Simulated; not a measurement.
# AuBi4, PBE: a self-consistent calculation at fixed positions

Program: an electronic-structure code (development build), plane waves with its own PAW datasets. The cell is a crystal's, with a point defect. It was generated, and needn't be a real material.

## Input

Lengths are in Å, energies in eV and positions fractional. Keys for the starting density, mixing and convergence are left out.

```yaml
crystal:
  lattice:
    - [0.01869, -0.027296, 5.800761]
    - [3.77788, -3.781041, 2.930189]
    - [3.758671, 3.780522, -2.905959]
  atoms:
    - { symbol: Au, position: [0.730181, 0.032318, 0.987659] }
    - { symbol: Bi, position: [0.591407, 0.535944, 0.798876] }
    - { symbol: Bi, position: [0.172003, 0.163251, 0.51224] }
    - { symbol: Bi, position: [0.310123, 0.504151, 0.161718] }
    - { symbol: Bi, position: [0.818249, 0.829865, 0.453543] }
kpoints:
  mp_grid: { grid: [4, 4, 4], shift: [0.0, 0.5, 0.5] }
magnetization:
  spin_polarized: false
scf:
  occupations: { method: fermi_dirac }
  lower_state_search: "off"
hamiltonian:
  pseudopotentials: { kind: paw }
  xc: pbe
basis:
  ecutwfc: 420
```

## Result

- Free energy: -62735.0107 eV per cell, -12547.0021 eV per atom (its zero depends on the PAW datasets)
- Energy extrapolated to zero smearing: -62734.9718 eV per cell
- Valence electrons: 79
- k-points at the start of the run: 32
- Spin: not polarised

Electrons near each atom are the smooth valence density's integral over a sphere (radii in Å: Au 1.40, Bi 1.40). The spheres may overlap, only waves up to 11 Å⁻¹ are summed, and the values aren't ionic charges.

| Atom | Electrons |
|---|---|
| Au 1 | 17.73 |
| Bi 2 | 12.68 |
| Bi 3 | 12.68 |
| Bi 4 | 12.68 |
| Bi 5 | 12.67 |

Long-wave Fourier components of the smooth valence density, as its integral over the cell times exp(-iG·r), in electrons:

| h k l | d, Å | Re | Im |
|---|---|---|---|
| 0 1 0 | 5.329 | 4.28 | -0.04 |
| 0 0 1 | 5.328 | 2.78 | -0.02 |
| 1 1 -1 | 4.617 | -0.53 | 13.9 |
| 1 1 0 | 4.611 | 1.02 | 16.8 |
| 1 0 -1 | 4.582 | -4.41 | 18.0 |
| 1 0 0 | 4.575 | -5.42 | 11.2 |
| 0 1 1 | 3.768 | -2.39 | -2.54 |
| 0 1 -1 | 3.767 | -5.25 | -1.22 |
| 1 2 -1 | 2.928 | 28.4 | 9.58 |
| 1 2 0 | 2.927 | -19.1 | 9.46 |
| 1 1 -2 | 2.921 | -15.7 | 12.6 |
| 1 1 1 | 2.916 | 24.8 | 17.6 |
| 1 0 -2 | 2.912 | 26.5 | 10.3 |
| 1 0 1 | 2.906 | -19.7 | 4.42 |

This state isn't known to be the ground state.
